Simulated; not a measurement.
# Se8Mg2Sc4, a composed functional: a self-consistent calculation at fixed positions

Program: an electronic-structure code (development build), plane waves with its own PAW datasets. The cell is a known structure type with other elements put in, at an estimated volume. It was generated, and needn't be a real material.

## Input

Lengths are in Å, energies in eV and positions fractional. Keys for the starting density, mixing and convergence are left out.

```yaml
crystal:
  lattice:
    - [0.0, 5.630406, 5.630406]
    - [5.630406, 0.0, 5.630406]
    - [5.630406, 5.630406, 0.0]
  atoms:
    - { symbol: Se, position: [0.383, 0.383, 0.383] }
    - { symbol: Se, position: [0.399, 0.867, 0.867] }
    - { symbol: Se, position: [0.383, 0.383, 0.851] }
    - { symbol: Se, position: [0.867, 0.399, 0.867] }
    - { symbol: Se, position: [0.851, 0.383, 0.383] }
    - { symbol: Se, position: [0.867, 0.867, 0.867] }
    - { symbol: Se, position: [0.383, 0.851, 0.383] }
    - { symbol: Se, position: [0.867, 0.867, 0.399] }
    - { symbol: Mg, position: [0.0, 0.0, 0.0] }
    - { symbol: Mg, position: [0.25, 0.25, 0.25] }
    - { symbol: Sc, position: [0.625, 0.625, 0.625] }
    - { symbol: Sc, position: [0.125, 0.625, 0.625] }
    - { symbol: Sc, position: [0.625, 0.625, 0.125] }
    - { symbol: Sc, position: [0.625, 0.125, 0.625] }
kpoints:
  mp_grid: { grid: [3, 3, 3], shift: [0.0, 0.0, 0.0] }
magnetization:
  spin_polarized: false
scf:
  occupations: { method: fermi_dirac }
  lower_state_search: "off"
hamiltonian:
  pseudopotentials: { kind: paw }
  xc: { exchange: pbe, correlation: lyp }
basis:
  ecutwfc: 420
```

## Result

- Free energy: -56171.2266 eV per cell, -4012.2305 eV per atom (its zero depends on the PAW datasets)
- Energy extrapolated to zero smearing: -56171.2261 eV per cell
- Valence electrons: 192
- k-points at the start of the run: 4
- Spin: not polarised

Electrons near each atom are the smooth valence density's integral over a sphere (radii in Å: Se 1.40, Mg 1.40, Sc 1.40). The spheres may overlap, only waves up to 11 Å⁻¹ are summed, and the values aren't ionic charges.

| Atom | Electrons |
|---|---|
| Se 1 | 15.15 |
| Se 2 | 15.15 |
| Se 3 | 15.15 |
| Se 4 | 15.15 |
| Se 5 | 15.15 |
| Se 6 | 15.15 |
| Se 7 | 15.15 |
| Se 8 | 15.15 |
| Mg 9 | 8.98 |
| Mg 10 | 8.98 |
| Sc 11 | 9.48 |
| Sc 12 | 9.48 |
| Sc 13 | 9.48 |
| Sc 14 | 9.48 |

Long-wave Fourier components of the smooth valence density, as its integral over the cell times exp(-iG·r), in electrons:

| h k l | d, Å | Re | Im |
|---|---|---|---|
| 0 0 1 | 6.501 | -10.6 | 10.6 |
| 0 1 0 | 6.501 | -10.6 | 10.6 |
| 1 0 0 | 6.501 | -10.6 | 10.6 |
| 1 1 1 | 6.501 | -10.6 | -10.6 |
| 0 1 -1 | 3.981 | 16.6 | 0.00 |
| 1 0 -1 | 3.981 | 16.6 | 0.00 |
| 1 1 2 | 3.981 | 16.6 | 0.00 |
| 1 2 1 | 3.981 | 16.6 | 0.00 |
| 1 -1 0 | 3.981 | 16.6 | 0.00 |
| 2 1 1 | 3.981 | 16.6 | 0.00 |
| 0 1 2 | 3.395 | 15.5 | 15.5 |
| 0 2 1 | 3.395 | 15.5 | 15.5 |
| 1 0 2 | 3.395 | 15.5 | 15.5 |
| 1 1 -1 | 3.395 | 15.5 | -15.5 |

This state isn't known to be the ground state.
